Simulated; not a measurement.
# CeO4Bi4, r2SCAN: a self-consistent calculation at fixed positions

Program: an electronic-structure code (development build), plane waves with its own PAW datasets. The system is an isolated atom, molecule or cluster in a periodic box.

## Input

Lengths are in Å, energies in eV and positions fractional. Keys for the starting density, mixing and convergence are left out.

```yaml
crystal:
  lattice:
    - [15.789282, 0.0, 0.0]
    - [0.0, 16.588907, 0.0]
    - [0.0, 0.0, 16.808103]
  atoms:
    - { symbol: Ce, position: [0.492257069, 0.524201412, 0.478432415], spin: 1 }
    - { symbol: O, position: [0.624550765, 0.594165781, 0.448869432] }
    - { symbol: O, position: [0.486841746, 0.651951636, 0.539224959] }
    - { symbol: Bi, position: [0.616674714, 0.486412865, 0.656490571] }
    - { symbol: O, position: [0.506107664, 0.52010837, 0.343509429] }
    - { symbol: Bi, position: [0.634325233, 0.357712355, 0.457875238] }
    - { symbol: O, position: [0.374556627, 0.579737927, 0.429771301] }
    - { symbol: Bi, position: [0.365674767, 0.479417003, 0.643455687] }
    - { symbol: Bi, position: [0.390834991, 0.348048364, 0.451255979] }
kpoints:
  mp_grid: { grid: [1, 1, 1], shift: [0.0, 0.0, 0.0] }
magnetization:
  spin_polarized: true
scf:
  occupations: { method: fermi_dirac }
hamiltonian:
  pseudopotentials: { kind: paw }
  xc: r2scan
basis:
  ecutwfc: 500
```

## Result

- Free energy: -58491.9597 eV per cell, -6499.1066 eV per atom (its zero depends on the PAW datasets)
- Energy extrapolated to zero smearing: -58491.9491 eV per cell
- Valence electrons: 96
- k-points at the start of the run: 1
- Spin: collinear
- Total spin moment of the cell: about -4.0 μB

Electrons near each atom are the smooth valence density's integral over a sphere (radii in Å: Ce 1.40, O 0.95, Bi 1.40). The spheres may overlap, only waves up to 11 Å⁻¹ are summed, and the values aren't ionic charges. The spin moments are the program's own, from other spheres that don't overlap.

| Atom | Electrons | Spin moment, μB |
|---|---|---|
| Ce 1 | 9.35 | 0.38 |
| O 2 | 5.26 | -1.16 |
| O 3 | 5.28 | -1.12 |
| Bi 4 | 12.63 | -1.43 |
| O 5 | 5.31 | -1.01 |
| Bi 6 | 12.63 | 1.32 |
| O 7 | 5.33 | -0.94 |
| Bi 8 | 12.63 | 1.29 |
| Bi 9 | 12.65 | -1.15 |

Long-wave Fourier components of the smooth valence density, as its integral over the cell times exp(-iG·r), in electrons:

| h k l | d, Å | Re | Im |
|---|---|---|---|
| 0 0 1 | 16.808 | -76.8 | 5.56 |
| 0 1 0 | 16.589 | -77.5 | -12.3 |
| 1 0 0 | 15.789 | -73.3 | -0.32 |
| 0 1 1 | 11.807 | 58.0 | 2.30 |
| 0 1 -1 | 11.807 | 61.6 | 19.1 |
| 1 0 1 | 11.508 | 59.2 | -1.80 |
| 1 0 -1 | 11.508 | 58.8 | 2.53 |
| 1 1 0 | 11.437 | 59.9 | 7.00 |
| 1 -1 0 | 11.437 | 58.9 | -6.17 |
| 1 1 1 | 9.456 | -45.6 | -2.47 |
| 1 1 -1 | 9.456 | -48.2 | -9.88 |
| 1 -1 1 | 9.456 | -47.3 | 9.53 |
| 1 -1 -1 | 9.456 | -43.9 | 0.72 |
| 0 0 2 | 8.404 | 35.7 | 2.36 |

This state isn't known to be the ground state.
